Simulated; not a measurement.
# GaSmAg2, r2SCAN: a self-consistent calculation at fixed positions

Program: an electronic-structure code (development build), plane waves with its own PAW datasets. The cell is a known structure type with other elements put in, then strained and with its atoms displaced. It was generated, and needn't be a real material.

## Input

Lengths are in Å, energies in eV and positions fractional. Keys for the starting density, mixing and convergence are left out.

```yaml
crystal:
  lattice:
    - [0.033238, 3.281364, 3.312773]
    - [3.32318, 0.015478, 3.330533]
    - [3.336041, 3.311986, 0.002617]
  atoms:
    - { symbol: Ga, position: [0.019491, 0.998256, 0.987033] }
    - { symbol: Sm, position: [0.504062, 0.496694, 0.497593] }
    - { symbol: Ag, position: [0.253323, 0.257391, 0.246418] }
    - { symbol: Ag, position: [0.758018, 0.748792, 0.74103] }
kpoints:
  mp_grid: { grid: [5, 5, 5], shift: [0.0, 0.0, 0.0] }
magnetization:
  spin_polarized: true
scf:
  occupations: { method: methfessel_paxton, width: 0.0868 }
hamiltonian:
  pseudopotentials: { kind: paw }
  xc: r2scan
basis:
  ecutwfc: 500
```

## Result

- Free energy: -27256.6842 eV per cell, -6814.1710 eV per atom (its zero depends on the PAW datasets)
- Energy extrapolated to zero smearing: -27256.6823 eV per cell
- Valence electrons: 67
- k-points at the start of the run: 63
- Spin: collinear
- Total spin moment of the cell: about 5.7 μB

Electrons near each atom are the smooth valence density's integral over a sphere (radii in Å: Ga 1.40, Sm 1.40, Ag 1.40). The spheres may overlap, only waves up to 11 Å⁻¹ are summed, and the values aren't ionic charges. The spin moments are the program's own, from other spheres that don't overlap.

| Atom | Electrons | Spin moment, μB |
|---|---|---|
| Ga 1 | 12.06 | -0.01 |
| Sm 2 | 13.88 | 5.41 |
| Ag 3 | 18.25 | 0.02 |
| Ag 4 | 18.25 | 0.02 |

Long-wave Fourier components of the smooth valence density, as its integral over the cell times exp(-iG·r), in electrons:

| h k l | d, Å | Re | Im |
|---|---|---|---|
| 1 1 1 | 3.839 | 0.45 | -0.43 |
| 0 0 1 | 3.835 | -0.93 | 0.66 |
| 0 1 0 | 3.815 | -1.17 | -0.09 |
| 1 0 0 | 3.788 | 0.01 | -0.99 |
| 1 1 0 | 3.320 | -7.96 | 0.38 |
| 0 1 1 | 3.313 | -7.94 | 0.69 |
| 1 0 1 | 3.289 | -7.91 | -0.59 |
| 1 2 1 | 2.352 | 34.6 | -0.66 |
| 1 1 2 | 2.350 | 34.6 | 1.05 |
| 0 1 -1 | 2.342 | 34.4 | -1.70 |
| 1 0 -1 | 2.338 | 34.2 | -3.35 |
| 2 1 1 | 2.331 | 34.2 | -2.31 |
| 1 -1 0 | 2.318 | 34.0 | -1.64 |
| 1 2 2 | 2.007 | 0.51 | 0.19 |

This state isn't known to be the ground state. An open f shell has many self-consistent states, and a run often ends in a higher one.
